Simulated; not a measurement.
# Os3Hg, r2SCAN: a self-consistent calculation at fixed positions

Program: an electronic-structure code (development build), plane waves with its own PAW datasets. The cell is a known structure type with other elements put in, at an estimated volume. It was generated, and needn't be a real material.

## Input

Lengths are in Å, energies in eV and positions fractional. Keys for the starting density, mixing and convergence are left out.

```yaml
crystal:
  lattice:
    - [4.10293432, 0.0, 0.0]
    - [0.0, 4.10293432, 0.0]
    - [0.0, 0.0, 4.10293432]
  atoms:
    - { symbol: Os, position: [0.0, 0.5, 0.5] }
    - { symbol: Os, position: [0.5, 0.0, 0.5] }
    - { symbol: Os, position: [0.5, 0.5, 0.0] }
    - { symbol: Hg, position: [0.0, 0.0, 0.0] }
kpoints:
  mp_grid: { grid: [5, 5, 5], shift: [0.5, 0.5, 0.5] }
magnetization:
  spin_polarized: false
scf:
  occupations: { method: fermi_dirac }
  lower_state_search: "off"
hamiltonian:
  pseudopotentials: { kind: paw }
  xc: r2scan
basis:
  ecutwfc: 500
```

## Result

- Free energy: -48015.7180 eV per cell, -12003.9295 eV per atom (its zero depends on the PAW datasets)
- Energy extrapolated to zero smearing: -48015.5976 eV per cell
- Valence electrons: 68
- k-points at the start of the run: 10
- Spin: not polarised

Electrons near each atom are the smooth valence density's integral over a sphere (radii in Å: Os 1.40, Hg 1.40). The spheres may overlap, only waves up to 11 Å⁻¹ are summed, and the values aren't ionic charges.

| Atom | Electrons |
|---|---|
| Os 1 | 14.61 |
| Os 2 | 14.61 |
| Os 3 | 14.61 |
| Hg 4 | 18.82 |

Long-wave Fourier components of the smooth valence density, as its integral over the cell times exp(-iG·r), in electrons:

| h k l | d, Å | Re | Im |
|---|---|---|---|
| 0 0 1 | 4.103 | 3.64 | 0.00 |
| 0 1 0 | 4.103 | 3.64 | 0.00 |
| 1 0 0 | 4.103 | 3.64 | 0.00 |
| 0 1 1 | 2.901 | 3.40 | 0.00 |
| 0 1 -1 | 2.901 | 3.40 | 0.00 |
| 1 0 1 | 2.901 | 3.40 | 0.00 |
| 1 0 -1 | 2.901 | 3.40 | 0.00 |
| 1 1 0 | 2.901 | 3.40 | 0.00 |
| 1 -1 0 | 2.901 | 3.40 | 0.00 |
| 1 1 1 | 2.369 | 30.0 | 0.00 |
| 1 1 -1 | 2.369 | 30.0 | 0.00 |
| 1 -1 1 | 2.369 | 30.0 | 0.00 |
| 1 -1 -1 | 2.369 | 30.0 | 0.00 |
| 0 0 2 | 2.051 | 24.0 | 0.00 |

This state isn't known to be the ground state.
